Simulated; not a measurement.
# Ba2Ti2O6, PBE +U: a self-consistent calculation at fixed positions

Program: an electronic-structure code (development build), plane waves with its own PAW datasets. The cell matches entry 2100860 of the Crystallography Open Database, at 1.047 times its volume per atom.

## Input

Lengths are in Å, energies in eV and positions fractional. Keys for the starting density, mixing and convergence are left out.

```yaml
crystal:
  lattice:
    - [4.06146714, 0.0, 0.0]
    - [0.0, 8.12293428, 0.0]
    - [0.0, 0.0, 4.07994774]
  atoms:
    - { symbol: Ba, position: [0.0, 0.0, 0.0] }
    - { symbol: Ba, position: [0.0, 0.5, 0.0] }
    - { symbol: Ti, position: [0.5, 0.25, 0.5] }
    - { symbol: Ti, position: [0.5, 0.75, 0.5] }
    - { symbol: O, position: [0.5, 0.25, 0.0] }
    - { symbol: O, position: [0.5, 0.75, 0.0] }
    - { symbol: O, position: [0.5, 0.0, 0.5] }
    - { symbol: O, position: [0.5, 0.5, 0.5] }
    - { symbol: O, position: [0.0, 0.25, 0.5] }
    - { symbol: O, position: [0.0, 0.75, 0.5] }
kpoints:
  mp_grid: { grid: [5, 3, 5], shift: [0.0, 0.0, 0.5] }
magnetization:
  spin_polarized: false
scf:
  occupations: { method: fermi_dirac, width: 0.0543 }
hamiltonian:
  pseudopotentials: { kind: paw }
  xc: pbe
  hubbard:
    projectors: all-electron-ortho-atomic
    sites: [{ species: Ti, l: d, u_eff: 3.61 }]
basis:
  ecutwfc: 420
```

## Result

- Free energy: -20312.8083 eV per cell, -2031.2808 eV per atom (its zero depends on the PAW datasets)
- Energy extrapolated to zero smearing: -20312.8083 eV per cell
- Valence electrons: 80
- k-points at the start of the run: 18
- Spin: not polarised

Electrons near each atom are the smooth valence density's integral over a sphere (radii in Å: Ba 1.40, Ti 1.40, O 0.95). The spheres may overlap, only waves up to 11 Å⁻¹ are summed, and the values aren't ionic charges.

| Atom | Electrons |
|---|---|
| Ba 1 | 7.42 |
| Ba 2 | 7.42 |
| Ti 3 | 11.35 |
| Ti 4 | 11.35 |
| O 5 | 5.69 |
| O 6 | 5.69 |
| O 7 | 5.69 |
| O 8 | 5.69 |
| O 9 | 5.69 |
| O 10 | 5.69 |

Eigenvalues of the Hubbard occupation matrices (for one spin):

- Ti 3 3d: 0.17 0.17 0.17 0.28 0.29
- Ti 4 3d: 0.17 0.17 0.17 0.28 0.29

Long-wave Fourier components of the smooth valence density, as its integral over the cell times exp(-iG·r), in electrons:

| h k l | d, Å | Re | Im |
|---|---|---|---|
| 0 0 1 | 4.080 | -16.9 | 0.00 |
| 0 2 0 | 4.061 | -16.9 | 0.00 |
| 1 0 0 | 4.061 | -16.9 | 0.00 |
| 0 2 1 | 2.878 | 11.2 | 0.00 |
| 0 2 -1 | 2.878 | 11.2 | 0.00 |
| 1 0 1 | 2.878 | 11.2 | 0.00 |
| 1 0 -1 | 2.878 | 11.2 | 0.00 |
| 1 2 0 | 2.872 | 11.2 | 0.00 |
| 1 -2 0 | 2.872 | 11.2 | 0.00 |
| 1 2 1 | 2.348 | 14.6 | 0.00 |
| 1 2 -1 | 2.348 | 14.6 | 0.00 |
| 1 -2 1 | 2.348 | 14.6 | 0.00 |
| 1 -2 -1 | 2.348 | 14.6 | 0.00 |
| 0 0 2 | 2.040 | 30.5 | 0.00 |

This state isn't known to be the ground state.
